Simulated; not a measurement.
# Ca4Hf2Se6, r2SCAN: a self-consistent calculation at fixed positions

Program: an electronic-structure code (development build), plane waves with its own PAW datasets. The cell is a known structure type with other elements put in, at an estimated volume. It was generated, and needn't be a real material.

## Input

Lengths are in Å, energies in eV and positions fractional. Keys for the starting density, mixing and convergence are left out.

```yaml
crystal:
  lattice:
    - [7.973905, 0.0, 0.0]
    - [0.0, 3.795291, 0.0]
    - [-1.344125, 0.0, 10.299943]
  atoms:
    - { symbol: Ca, position: [0.06445, 0.25, 0.65805] }
    - { symbol: Ca, position: [0.93555, 0.75, 0.34195] }
    - { symbol: Ca, position: [0.74973, 0.25, 0.00293] }
    - { symbol: Ca, position: [0.25027, 0.75, 0.99707] }
    - { symbol: Hf, position: [0.4096, 0.25, 0.33423] }
    - { symbol: Hf, position: [0.5904, 0.75, 0.66577] }
    - { symbol: Se, position: [0.13036, 0.25, 0.19044] }
    - { symbol: Se, position: [0.86964, 0.75, 0.80956] }
    - { symbol: Se, position: [0.45271, 0.25, 0.78917] }
    - { symbol: Se, position: [0.54729, 0.75, 0.21083] }
    - { symbol: Se, position: [0.69076, 0.25, 0.51355] }
    - { symbol: Se, position: [0.30924, 0.75, 0.48645] }
kpoints:
  mp_grid: { grid: [3, 5, 2], shift: [0.0, 0.5, 0.5] }
magnetization:
  spin_polarized: false
scf:
  occupations: { method: fermi_dirac }
  lower_state_search: "off"
hamiltonian:
  pseudopotentials: { kind: paw }
  xc: r2scan
basis:
  ecutwfc: 500
```

## Result

- Free energy: -71639.7434 eV per cell, -5969.9786 eV per atom (its zero depends on the PAW datasets)
- Energy extrapolated to zero smearing: -71639.6364 eV per cell
- Valence electrons: 188
- k-points at the start of the run: 9
- Spin: not polarised

Electrons near each atom are the smooth valence density's integral over a sphere (radii in Å: Ca 1.40, Hf 1.40, Se 1.40). The spheres may overlap, only waves up to 11 Å⁻¹ are summed, and the values aren't ionic charges.

| Atom | Electrons |
|---|---|
| Ca 1 | 8.38 |
| Ca 2 | 8.38 |
| Ca 3 | 8.34 |
| Ca 4 | 8.34 |
| Hf 5 | 24.08 |
| Hf 6 | 24.08 |
| Se 7 | 15.23 |
| Se 8 | 15.23 |
| Se 9 | 15.23 |
| Se 10 | 15.23 |
| Se 11 | 15.27 |
| Se 12 | 15.27 |

Long-wave Fourier components of the smooth valence density, as its integral over the cell times exp(-iG·r), in electrons:

| h k l | d, Å | Re | Im |
|---|---|---|---|
| 0 0 1 | 10.300 | -28.7 | 0.00 |
| 1 0 0 | 7.907 | -43.6 | 0.00 |
| 1 0 -1 | 6.705 | 52.6 | 0.00 |
| 1 0 1 | 5.913 | -7.21 | 0.00 |
| 0 0 2 | 5.150 | -30.0 | 0.00 |
| 1 0 -2 | 4.596 | 2.01 | 0.00 |
| 1 0 2 | 4.081 | 20.8 | 0.00 |
| 2 0 0 | 3.953 | 13.5 | 0.00 |
| 2 0 -1 | 3.862 | -7.56 | 0.00 |
| 0 1 1 | 3.561 | -19.7 | 0.00 |
| 0 1 -1 | 3.561 | 19.7 | 0.00 |
| 2 0 1 | 3.541 | -0.13 | 0.00 |
| 0 0 3 | 3.433 | 1.61 | 0.00 |
| 1 1 0 | 3.421 | -15.0 | 0.00 |

This state isn't known to be the ground state.
